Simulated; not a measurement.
# H2BaGa2, a composed functional: a self-consistent calculation at fixed positions

Program: an electronic-structure code (development build), plane waves with its own PAW datasets. The cell is a slab in vacuum. It was generated, and needn't be a real material.

## Input

Lengths are in Å, energies in eV and positions fractional. Keys for the starting density, mixing and convergence are left out.

```yaml
crystal:
  lattice:
    - [4.851389, 0.0, 0.0]
    - [0.066631, 4.54569, 0.0]
    - [0.0, 0.0, 15.006028]
  atoms:
    - { symbol: H, position: [0.093151, 0.556204, 0.142743] }
    - { symbol: H, position: [0.846652, 0.070745, 0.221758] }
    - { symbol: Ba, position: [0.972392, 0.087405, 0.038745] }
    - { symbol: Ga, position: [0.495861, 0.561818, 0.131074] }
    - { symbol: Ga, position: [0.50203, 0.041261, 0.221799] }
kpoints:
  mp_grid: { grid: [4, 4, 1], shift: [0.0, 0.5, 0.0] }
magnetization:
  spin_polarized: false
scf:
  occupations: { method: fermi_dirac }
  lower_state_search: "off"
hamiltonian:
  pseudopotentials: { kind: paw }
  xc: { exchange: pbe, correlation: pbe }
basis:
  ecutwfc: 420
```

## Result

- Free energy: -13546.4205 eV per cell, -2709.2841 eV per atom (its zero depends on the PAW datasets)
- Energy extrapolated to zero smearing: -13546.4033 eV per cell
- Valence electrons: 38
- k-points at the start of the run: 8
- Spin: not polarised

Electrons near each atom are the smooth valence density's integral over a sphere (radii in Å: H 0.66, Ba 1.40, Ga 1.40). The spheres may overlap, only waves up to 11 Å⁻¹ are summed, and the values aren't ionic charges.

| Atom | Electrons |
|---|---|
| H 1 | 0.59 |
| H 2 | 0.64 |
| Ba 3 | 7.33 |
| Ga 4 | 11.88 |
| Ga 5 | 11.90 |

Long-wave Fourier components of the smooth valence density, as its integral over the cell times exp(-iG·r), in electrons:

| h k l | d, Å | Re | Im |
|---|---|---|---|
| 0 0 1 | 15.006 | 20.9 | -26.1 |
| 0 0 2 | 7.503 | -6.31 | -21.6 |
| 0 0 3 | 5.002 | -11.0 | -1.40 |
| 1 0 0 | 4.851 | -14.7 | 1.13 |
| 1 0 1 | 4.616 | -2.76 | 16.7 |
| 1 0 -1 | 4.616 | -3.75 | -15.4 |
| 0 1 0 | 4.546 | 5.24 | -1.72 |
| 0 1 1 | 4.351 | -1.24 | -4.57 |
| 0 1 -1 | 4.351 | -0.12 | 3.73 |
| 1 0 2 | 4.074 | 14.3 | 10.9 |
| 1 0 -2 | 4.074 | 14.3 | -10.6 |
| 0 1 2 | 3.888 | -3.49 | 4.61 |
| 0 1 -2 | 3.888 | -7.20 | -4.32 |
| 0 0 4 | 3.752 | 0.31 | 4.95 |

This state isn't known to be the ground state.
